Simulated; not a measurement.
# Ru4Tl8, PBE: a self-consistent calculation at fixed positions

Program: an electronic-structure code (development build), plane waves with its own PAW datasets. The cell is a known structure type with other elements put in, at an estimated volume. It was generated, and needn't be a real material.

## Input

Lengths are in Å, energies in eV and positions fractional. Keys for the starting density, mixing and convergence are left out.

```yaml
crystal:
  lattice:
    - [6.329345, 0.0, 0.0]
    - [0.0, 6.329345, 0.0]
    - [0.0, 0.0, 6.329345]
  atoms:
    - { symbol: Ru, position: [0.0, 0.0, 0.0] }
    - { symbol: Ru, position: [0.5, 0.0, 0.5] }
    - { symbol: Ru, position: [0.5, 0.5, 0.0] }
    - { symbol: Ru, position: [0.0, 0.5, 0.5] }
    - { symbol: Tl, position: [0.3672, 0.3672, 0.3672] }
    - { symbol: Tl, position: [0.1328, 0.6328, 0.8672] }
    - { symbol: Tl, position: [0.8672, 0.1328, 0.6328] }
    - { symbol: Tl, position: [0.6328, 0.8672, 0.1328] }
    - { symbol: Tl, position: [0.6328, 0.6328, 0.6328] }
    - { symbol: Tl, position: [0.8672, 0.3672, 0.1328] }
    - { symbol: Tl, position: [0.1328, 0.8672, 0.3672] }
    - { symbol: Tl, position: [0.3672, 0.1328, 0.8672] }
kpoints:
  mp_grid: { grid: [3, 3, 3], shift: [0.0, 0.0, 0.0] }
magnetization:
  spin_polarized: false
scf:
  occupations: { method: fermi_dirac }
  lower_state_search: "off"
hamiltonian:
  pseudopotentials: { kind: paw }
  xc: pbe
basis:
  ecutwfc: 420
```

## Result

- Free energy: -115057.2047 eV per cell, -9588.1004 eV per atom (its zero depends on the PAW datasets)
- Energy extrapolated to zero smearing: -115057.0835 eV per cell
- Valence electrons: 168
- k-points at the start of the run: 4
- Spin: not polarised

Electrons near each atom are the smooth valence density's integral over a sphere (radii in Å: Ru 1.40, Tl 1.40). The spheres may overlap, only waves up to 11 Å⁻¹ are summed, and the values aren't ionic charges.

| Atom | Electrons |
|---|---|
| Ru 1 | 15.38 |
| Ru 2 | 15.38 |
| Ru 3 | 15.38 |
| Ru 4 | 15.38 |
| Tl 5 | 11.50 |
| Tl 6 | 11.50 |
| Tl 7 | 11.50 |
| Tl 8 | 11.50 |
| Tl 9 | 11.50 |
| Tl 10 | 11.50 |
| Tl 11 | 11.50 |
| Tl 12 | 11.50 |

Long-wave Fourier components of the smooth valence density, as its integral over the cell times exp(-iG·r), in electrons:

| h k l | d, Å | Re | Im |
|---|---|---|---|
| 1 1 1 | 3.654 | 25.4 | 0.00 |
| 1 1 -1 | 3.654 | 25.4 | 0.00 |
| 1 -1 1 | 3.654 | 25.4 | 0.00 |
| 1 -1 -1 | 3.654 | 25.4 | 0.00 |
| 0 0 2 | 3.165 | 35.0 | 0.00 |
| 0 2 0 | 3.165 | 35.0 | 0.00 |
| 2 0 0 | 3.165 | 35.0 | 0.00 |
| 0 2 1 | 2.831 | 38.0 | 0.00 |
| 0 2 -1 | 2.831 | -38.0 | 0.00 |
| 1 0 2 | 2.831 | 38.0 | 0.00 |
| 1 0 -2 | 2.831 | -38.0 | 0.00 |
| 2 1 0 | 2.831 | 38.0 | 0.00 |
| 2 -1 0 | 2.831 | -38.0 | 0.00 |
| 1 1 2 | 2.584 | -22.8 | 0.00 |

This state isn't known to be the ground state.
